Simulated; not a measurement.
# Sb2Au2Na4, LDA with spin-orbit coupling: a self-consistent calculation at fixed positions

Program: an electronic-structure code (development build), plane waves with its own PAW datasets. The cell matches entry 7209394 of the Crystallography Open Database, at 0.999 times its volume per atom.

## Input

Lengths are in Å, energies in eV and positions fractional. Keys for the starting density, mixing and convergence are left out.

```yaml
crystal:
  lattice:
    - [4.63835, 3.780063, 0.0]
    - [4.63835, -3.780063, 0.0]
    - [0.0, 0.0, -5.839553]
  atoms:
    - { symbol: Sb, position: [0.2076, 0.7924, 0.75] }
    - { symbol: Sb, position: [0.7924, 0.2076, 0.25] }
    - { symbol: Au, position: [0.5, 0.5, 0.0] }
    - { symbol: Au, position: [0.5, 0.5, 0.5] }
    - { symbol: Na, position: [0.6614, 0.9836, 0.75] }
    - { symbol: Na, position: [0.3386, 0.0164, 0.25] }
    - { symbol: Na, position: [0.9836, 0.6614, 0.25] }
    - { symbol: Na, position: [0.0164, 0.3386, 0.75] }
kpoints:
  mp_grid: { grid: [3, 3, 3], shift: [0.5, 0.5, 0.0] }
magnetization:
  noncollinear: true
  spin_orbit: true
scf:
  occupations: { method: fermi_dirac, width: 0.0179 }
hamiltonian:
  pseudopotentials: { kind: paw_fr }
  xc: lda
basis:
  ecutwfc: 420
```

## Result

- Free energy: -44348.0229 eV per cell, -5543.5029 eV per atom (its zero depends on the PAW datasets)
- Energy extrapolated to zero smearing: -44348.0226 eV per cell
- Valence electrons: 104
- k-points at the start of the run: 8
- Spin: spinor wavefunctions, with every site's spin moment under 0.01 μB

Electrons near each atom are the smooth valence density's integral over a sphere (radii in Å: Sb 1.40, Au 1.40, Na 1.40). The spheres may overlap, only waves up to 11 Å⁻¹ are summed, and the values aren't ionic charges.

| Atom | Electrons |
|---|---|
| Sb 1 | 13.26 |
| Sb 2 | 13.26 |
| Au 3 | 17.88 |
| Au 4 | 17.88 |
| Na 5 | 8.25 |
| Na 6 | 8.25 |
| Na 7 | 8.25 |
| Na 8 | 8.25 |

Long-wave Fourier components of the smooth valence density, as its integral over the cell times exp(-iG·r), in electrons:

| h k l | d, Å | Re | Im |
|---|---|---|---|
| 0 1 0 | 5.861 | -19.0 | 0.00 |
| 1 0 0 | 5.861 | -19.0 | 0.00 |
| 1 1 0 | 4.638 | 35.5 | 0.00 |
| 0 1 1 | 4.137 | -10.4 | 0.00 |
| 0 1 -1 | 4.137 | 10.4 | 0.00 |
| 1 0 1 | 4.137 | 10.4 | 0.00 |
| 1 0 -1 | 4.137 | -10.4 | 0.00 |
| 1 -1 0 | 3.780 | -3.14 | 0.00 |
| 1 -1 1 | 3.173 | -14.8 | 0.00 |
| 1 -1 -1 | 3.173 | 14.8 | 0.00 |
| 0 2 0 | 2.930 | 15.0 | 0.00 |
| 2 0 0 | 2.930 | 15.0 | 0.00 |
| 0 0 2 | 2.920 | -20.8 | 0.00 |
| 1 2 0 | 2.862 | -31.4 | 0.00 |

This state isn't known to be the ground state.
